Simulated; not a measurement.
# DyPd2, r2SCAN: a self-consistent calculation at fixed positions

Program: an electronic-structure code (development build), plane waves with its own PAW datasets. The cell is a known structure type with other elements put in, at an estimated volume. It was generated, and needn't be a real material.

## Input

Lengths are in Å, energies in eV and positions fractional. Keys for the starting density, mixing and convergence are left out.

```yaml
crystal:
  lattice:
    - [0.0, 3.483851, 0.0]
    - [3.483851, 0.0, 0.0]
    - [1.741926, 1.741926, -4.230391]
  atoms:
    - { symbol: Dy, position: [0.0, 0.0, 0.0] }
    - { symbol: Pd, position: [0.33, 0.33, 0.34] }
    - { symbol: Pd, position: [0.67, 0.67, 0.66] }
kpoints:
  mp_grid: { grid: [6, 6, 4], shift: [0.5, 0.5, 0.0] }
magnetization:
  spin_polarized: false
scf:
  occupations: { method: gaussian, width: 0.1809 }
  lower_state_search: standard
hamiltonian:
  pseudopotentials: { kind: paw }
  xc: r2scan
basis:
  ecutwfc: 500
```

## Result

- Free energy: -24586.6536 eV per cell, -8195.5512 eV per atom (its zero depends on the PAW datasets)
- Energy extrapolated to zero smearing: -24586.5577 eV per cell
- Valence electrons: 56
- k-points at the start of the run: 45
- Spin: not polarised

Electrons near each atom are the smooth valence density's integral over a sphere (radii in Å: Dy 1.40, Pd 1.40). The spheres may overlap, only waves up to 11 Å⁻¹ are summed, and the values aren't ionic charges.

| Atom | Electrons |
|---|---|
| Dy 1 | 18.11 |
| Pd 2 | 17.48 |
| Pd 3 | 17.48 |

Long-wave Fourier components of the smooth valence density, as its integral over the cell times exp(-iG·r), in electrons:

| h k l | d, Å | Re | Im |
|---|---|---|---|
| 0 1 0 | 3.221 | 1.34 | 0.00 |
| 0 1 1 | 3.221 | 1.34 | 0.00 |
| 1 0 0 | 3.221 | 1.34 | 0.00 |
| 1 0 1 | 3.221 | 1.34 | 0.00 |
| 1 1 1 | 2.463 | 30.2 | 0.00 |
| 1 -1 0 | 2.463 | 30.2 | 0.00 |
| 0 1 2 | 2.192 | 26.4 | 0.00 |
| 0 1 -1 | 2.192 | 26.4 | 0.00 |
| 1 0 2 | 2.192 | 26.4 | 0.00 |
| 1 0 -1 | 2.192 | 26.4 | 0.00 |
| 1 1 2 | 2.129 | 0.62 | 0.00 |
| 1 1 0 | 2.129 | 0.63 | 0.00 |
| 1 -1 1 | 2.129 | 0.63 | 0.00 |
| 1 -1 -1 | 2.129 | 0.63 | 0.00 |

This state isn't known to be the ground state.
